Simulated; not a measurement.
# Bi2YIO4LuP2, PBE: a self-consistent calculation at fixed positions

Program: an electronic-structure code (development build), plane waves with its own PAW datasets. The cell is a stack of two films. It was generated, and needn't be a real material.

## Input

Lengths are in Å, energies in eV and positions fractional. Keys for the starting density, mixing and convergence are left out.

```yaml
crystal:
  lattice:
    - [3.910985, -0.000301, 0.001829]
    - [0.000317, -4.121794, -0.000455]
    - [0.006361, 0.001501, 13.598493]
  atoms:
    - { symbol: Bi, position: [0.759579, 0.110223, 0.110144] }
    - { symbol: Bi, position: [0.660014, 0.158569, 0.440042] }
    - { symbol: "Y", position: [0.252947, 0.645612, 0.268] }
    - { symbol: I, position: [0.257608, 0.690937, 0.607158] }
    - { symbol: O, position: [0.28707, 0.118121, 0.16906] }
    - { symbol: O, position: [0.704192, 0.705419, 0.154645] }
    - { symbol: O, position: [0.226358, 0.203449, 0.348568] }
    - { symbol: O, position: [0.686203, 0.610019, 0.357136] }
    - { symbol: Lu, position: [0.554855, 0.106685, 0.830006] }
    - { symbol: P, position: [0.987925, 0.658198, 0.921263] }
    - { symbol: P, position: [0.01377, 0.606699, 0.74659] }
kpoints:
  mp_grid: { grid: [5, 5, 2], shift: [0.5, 0.5, 0.0] }
magnetization:
  spin_polarized: false
scf:
  occupations: { method: fermi_dirac }
  lower_state_search: "off"
hamiltonian:
  pseudopotentials: { kind: paw }
  xc: pbe
basis:
  ecutwfc: 420
```

## Result

- Free energy: -54668.4086 eV per cell, -4969.8553 eV per atom (its zero depends on the PAW datasets)
- Energy extrapolated to zero smearing: -54668.3532 eV per cell
- Valence electrons: 117
- k-points at the start of the run: 26
- Spin: not polarised

Electrons near each atom are the smooth valence density's integral over a sphere (radii in Å: Bi 1.40, Y 1.40, I 1.40, O 0.95, Lu 1.40, P 1.39). The spheres may overlap, only waves up to 11 Å⁻¹ are summed, and the values aren't ionic charges.

| Atom | Electrons |
|---|---|
| Bi 1 | 13.45 |
| Bi 2 | 12.75 |
| Y 3 | 9.08 |
| I 4 | 15.34 |
| O 5 | 5.78 |
| O 6 | 5.89 |
| O 7 | 5.71 |
| O 8 | 5.71 |
| Lu 9 | 22.69 |
| P 10 | 4.36 |
| P 11 | 4.95 |

Long-wave Fourier components of the smooth valence density, as its integral over the cell times exp(-iG·r), in electrons:

| h k l | d, Å | Re | Im |
|---|---|---|---|
| 0 0 1 | 13.598 | -1.38 | -5.78 |
| 0 0 2 | 6.799 | -16.0 | 6.78 |
| 0 0 3 | 4.533 | -22.3 | -6.42 |
| 0 1 0 | 4.122 | 16.0 | -5.97 |
| 0 1 -1 | 3.945 | 15.0 | -13.4 |
| 0 1 1 | 3.944 | 12.0 | -3.81 |
| 1 0 0 | 3.911 | -22.0 | 5.41 |
| 1 0 1 | 3.760 | 2.23 | 6.13 |
| 1 0 -1 | 3.758 | -4.83 | 21.0 |
| 0 1 -2 | 3.525 | -19.7 | -9.33 |
| 0 1 2 | 3.524 | 19.9 | 4.34 |
| 0 0 4 | 3.400 | -32.6 | -13.8 |
| 1 0 2 | 3.392 | -4.63 | -6.06 |
| 1 0 -2 | 3.389 | 16.9 | 23.7 |

This state isn't known to be the ground state.
